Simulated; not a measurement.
# Cu2GeZnS4, a composed functional +U: a self-consistent calculation at fixed positions

Program: an electronic-structure code (development build), plane waves with its own PAW datasets. The cell is a known structure type with other elements put in, then strained and with its atoms displaced. It was generated, and needn't be a real material.

## Input

Lengths are in Å, energies in eV and positions fractional. Keys for the starting density, mixing and convergence are left out.

```yaml
crystal:
  lattice:
    - [0.085174, 5.460716, -0.067488]
    - [5.411898, 0.085174, -0.015573]
    - [2.763866, 2.839379, -5.490116]
  atoms:
    - { symbol: Cu, position: [0.240752, 0.764862, 0.502661] }
    - { symbol: Cu, position: [0.755026, 0.273014, 0.497456] }
    - { symbol: Ge, position: [0.512233, 0.502289, 0.978191] }
    - { symbol: Zn, position: [0.007342, 0.018408, 0.999344] }
    - { symbol: S, position: [0.373067, 0.373776, 0.737173] }
    - { symbol: S, position: [0.640688, 0.145319, 0.216327] }
    - { symbol: S, position: [0.864187, 0.867708, 0.75436] }
    - { symbol: S, position: [0.11921, 0.610302, 0.270985] }
kpoints:
  mp_grid: { grid: [4, 4, 4], shift: [0.5, 0.0, 0.0] }
magnetization:
  spin_polarized: false
scf:
  occupations: { method: fermi_dirac, width: 0.0272 }
  lower_state_search: "off"
hamiltonian:
  pseudopotentials: { kind: paw }
  xc:
    exchange: { pbe: { weight: 1.0, kappa: 0.888, mu: 0.1071 } }
    correlation: pbesol
  hubbard:
    projectors: all-electron-ortho-atomic
    sites: [{ species: Cu, l: d, u_eff: 6.67 }]
basis:
  ecutwfc: 420
```

## Result

- Free energy: -24209.4374 eV per cell, -3026.1797 eV per atom (its zero depends on the PAW datasets)
- Energy extrapolated to zero smearing: -24209.4374 eV per cell
- Valence electrons: 88
- k-points at the start of the run: 32
- Spin: not polarised

Electrons near each atom are the smooth valence density's integral over a sphere (radii in Å: Cu 1.40, Ge 1.40, Zn 1.40, S 1.32). The spheres may overlap, only waves up to 11 Å⁻¹ are summed, and the values aren't ionic charges.

| Atom | Electrons |
|---|---|
| Cu 1 | 18.66 |
| Cu 2 | 18.74 |
| Ge 3 | 12.99 |
| Zn 4 | 11.45 |
| S 5 | 5.39 |
| S 6 | 5.40 |
| S 7 | 5.38 |
| S 8 | 5.33 |

Eigenvalues of the Hubbard occupation matrices (for one spin):

- Cu 1 3d: 0.98 0.99 0.99 0.99 0.99
- Cu 2 3d: 0.98 0.98 0.99 0.99 0.99

Long-wave Fourier components of the smooth valence density, as its integral over the cell times exp(-iG·r), in electrons:

| h k l | d, Å | Re | Im |
|---|---|---|---|
| 0 0 1 | 5.447 | -12.1 | 1.80 |
| 1 0 1 | 4.928 | -2.99 | -0.31 |
| 0 1 1 | 4.855 | -0.58 | -2.73 |
| 0 1 0 | 4.835 | -3.26 | -1.44 |
| 1 0 0 | 4.832 | 0.29 | 1.03 |
| 1 1 1 | 3.904 | -11.9 | 1.65 |
| 1 -1 0 | 3.784 | -11.8 | -4.04 |
| 1 1 2 | 3.205 | 49.0 | -14.2 |
| 1 1 0 | 3.142 | 47.6 | 5.68 |
| 1 -1 1 | 3.127 | 47.4 | 16.2 |
| 1 -1 -1 | 3.088 | 46.9 | -8.24 |
| 1 0 2 | 3.058 | 0.13 | -0.85 |
| 0 1 2 | 3.022 | -1.75 | -4.02 |
| 0 1 -1 | 3.008 | 1.42 | -0.54 |

This state isn't known to be the ground state.
